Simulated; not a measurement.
# Cl6K2, a composed functional: a self-consistent calculation at fixed positions

Program: an electronic-structure code (development build), plane waves with its own PAW datasets. The cell is a crystal's, with a point defect. It was generated, and needn't be a real material.

## Input

Lengths are in Å, energies in eV and positions fractional. Keys for the starting density, mixing and convergence are left out.

```yaml
crystal:
  lattice:
    - [0.00733, 5.024854, 5.109572]
    - [4.995615, 0.015888, 5.101014]
    - [4.823217, 4.843898, 0.188286]
  atoms:
    - { symbol: Cl, position: [0.772977, 0.307035, 0.234736] }
    - { symbol: Cl, position: [0.273203, 0.790705, 0.186645] }
    - { symbol: Cl, position: [0.277141, 0.722884, 0.729995] }
    - { symbol: Cl, position: [0.819322, 0.191259, 0.749427] }
    - { symbol: Cl, position: [0.28956, 0.213365, 0.680493] }
    - { symbol: Cl, position: [0.753026, 0.822925, 0.209568] }
    - { symbol: K, position: [0.305777, 0.223743, 0.202092] }
    - { symbol: K, position: [0.698252, 0.797806, 0.74354] }
kpoints:
  mp_grid: { grid: [3, 3, 3], shift: [0.5, 0.5, 0.0] }
magnetization:
  spin_polarized: false
scf:
  occupations: { method: fermi_dirac }
  lower_state_search: "off"
hamiltonian:
  pseudopotentials: { kind: paw }
  xc: { exchange: { b88: 0.86, rpbe: 0.14 }, correlation: pbe }
total_charge: -1
basis:
  ecutwfc: 420
```

## Result

- Free energy: -9587.5384 eV per cell, -1198.4423 eV per atom (its zero depends on the PAW datasets)
- Energy extrapolated to zero smearing: -9587.3199 eV per cell
- Valence electrons: 61
- k-points at the start of the run: 14
- Spin: not polarised

Electrons near each atom are the smooth valence density's integral over a sphere (radii in Å: Cl 1.28, K 1.40). The spheres may overlap, only waves up to 11 Å⁻¹ are summed, and the values aren't ionic charges.

| Atom | Electrons |
|---|---|
| Cl 1 | 6.06 |
| Cl 2 | 6.07 |
| Cl 3 | 6.07 |
| Cl 4 | 6.04 |
| Cl 5 | 6.09 |
| Cl 6 | 6.07 |
| K 7 | 7.82 |
| K 8 | 7.83 |

Long-wave Fourier components of the smooth valence density, as its integral over the cell times exp(-iG·r), in electrons:

| h k l | d, Å | Re | Im |
|---|---|---|---|
| 1 1 1 | 5.789 | 0.57 | 0.68 |
| 1 0 0 | 5.781 | -4.79 | -0.29 |
| 0 1 0 | 5.769 | 7.87 | -0.17 |
| 0 0 1 | 5.504 | 2.89 | 0.37 |
| 1 1 0 | 5.006 | -3.16 | -1.47 |
| 1 0 1 | 4.921 | -1.80 | 0.57 |
| 0 1 1 | 4.901 | -3.14 | 3.54 |
| 2 1 1 | 3.583 | 2.48 | 1.36 |
| 1 2 1 | 3.569 | 5.39 | 2.25 |
| 1 -1 0 | 3.534 | 1.82 | 3.53 |
| 0 1 -1 | 3.440 | 4.23 | 0.42 |
| 1 0 -1 | 3.438 | 1.89 | 0.28 |
| 1 1 2 | 3.414 | 1.60 | 4.96 |
| 2 2 1 | 3.064 | -8.85 | 2.20 |

This state isn't known to be the ground state.
